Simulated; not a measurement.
# O14Be8Te2, a composed functional: a self-consistent calculation at fixed positions

Program: an electronic-structure code (development build), plane waves with its own PAW datasets. The cell is a crystal's, with a point defect. It was generated, and needn't be a real material.

## Input

Lengths are in Å, energies in eV and positions fractional. Keys for the starting density, mixing and convergence are left out.

```yaml
crystal:
  lattice:
    - [-3.955867, 0.059949, 3.819015]
    - [3.95375, -0.005463, 3.816898]
    - [-0.065412, 7.905618, 0.054485]
  atoms:
    - { symbol: O, position: [0.022303, 0.48184, 0.749084] }
    - { symbol: O, position: [0.495937, 0.00137, 0.269484] }
    - { symbol: O, position: [0.236947, 0.754496, 0.483608] }
    - { symbol: O, position: [0.757049, 0.200382, 0.014016] }
    - { symbol: Be, position: [0.99677, 0.979938, 0.751159] }
    - { symbol: O, position: [0.499853, 0.496896, 0.239455] }
    - { symbol: O, position: [0.220979, 0.742613, 0.998177] }
    - { symbol: O, position: [0.76527, 0.226484, 0.499207] }
    - { symbol: O, position: [0.998111, 0.96441, 0.258429] }
    - { symbol: O, position: [0.476261, 0.499592, 0.756665] }
    - { symbol: O, position: [0.217032, 0.260615, 0.509807] }
    - { symbol: O, position: [0.748147, 0.741636, 0.001778] }
    - { symbol: O, position: [0.229766, 0.242857, 0.001237] }
    - { symbol: O, position: [0.76338, 0.757824, 0.513342] }
    - { symbol: Be, position: [0.009541, 0.245879, 0.62072] }
    - { symbol: Be, position: [0.509396, 0.754842, 0.125174] }
    - { symbol: Be, position: [0.291301, 0.503701, 0.878669] }
    - { symbol: Be, position: [0.749396, 0.00258, 0.376072] }
    - { symbol: O, position: [0.241785, 0.981993, 0.372066] }
    - { symbol: Be, position: [0.743076, 0.500232, 0.874455] }
    - { symbol: Be, position: [0.986525, 0.759308, 0.63065] }
    - { symbol: Be, position: [0.51079, 0.251713, 0.130029] }
    - { symbol: Te, position: [0.002843, 0.984828, 0.012825] }
    - { symbol: Te, position: [0.497426, 0.513625, 0.495094] }
kpoints:
  mp_grid: { grid: [4, 4, 3], shift: [0.0, 0.5, 0.0] }
magnetization:
  spin_polarized: false
scf:
  occupations: { method: methfessel_paxton, width: 0.0276 }
  lower_state_search: "off"
hamiltonian:
  pseudopotentials: { kind: paw }
  xc: { exchange: r2scan, correlation: pbe }
basis:
  ecutwfc: 500
```

## Result

- Free energy: -22686.6977 eV per cell, -945.2791 eV per atom (its zero depends on the PAW datasets)
- Energy extrapolated to zero smearing: -22686.6977 eV per cell
- Valence electrons: 132
- k-points at the start of the run: 24
- Spin: not polarised

Electrons near each atom are the smooth valence density's integral over a sphere (radii in Å: O 0.95, Be 1.31, Te 1.40). The spheres may overlap, only waves up to 11 Å⁻¹ are summed, and the values aren't ionic charges.

| Atom | Electrons |
|---|---|
| O 1 | 5.82 |
| O 2 | 5.82 |
| O 3 | 5.76 |
| O 4 | 5.93 |
| Be 5 | 2.58 |
| O 6 | 5.86 |
| O 7 | 5.94 |
| O 8 | 5.80 |
| O 9 | 5.81 |
| O 10 | 5.94 |
| O 11 | 5.81 |
| O 12 | 5.95 |
| O 13 | 5.89 |
| O 14 | 5.88 |
| Be 15 | 4.75 |
| Be 16 | 3.42 |
| Be 17 | 4.71 |
| Be 18 | 4.34 |
| O 19 | 5.52 |
| Be 20 | 2.89 |
| Be 21 | 3.64 |
| Be 22 | 3.63 |
| Te 23 | 15.78 |
| Te 24 | 14.45 |

Long-wave Fourier components of the smooth valence density, as the integral over the cell of the density times exp(-iG·r), in electrons:

| h k l | d, Å | Re | Im |
|---|---|---|---|
| 0 0 1 | 7.904 | -3.14 | -8.84 |
| 1 0 0 | 5.494 | 0.54 | -5.63 |
| 0 1 0 | 5.492 | 2.05 | 3.66 |
| 1 0 1 | 4.558 | 18.2 | 11.1 |
| 0 1 -1 | 4.513 | 15.2 | 21.0 |
| 0 1 1 | 4.507 | 18.8 | -20.5 |
| 1 0 -1 | 4.466 | 20.9 | -5.81 |
| 1 -1 0 | 3.954 | 28.7 | -0.13 |
| 0 0 2 | 3.952 | 36.1 | 2.82 |
| 1 1 0 | 3.818 | 28.2 | 0.48 |
| 1 -1 1 | 3.560 | -4.51 | -2.94 |
| 1 -1 -1 | 3.513 | 7.13 | 2.79 |
| 1 1 1 | 3.457 | -2.11 | -2.07 |
| 1 1 -1 | 3.419 | 2.73 | 11.6 |

This state isn't known to be the ground state.
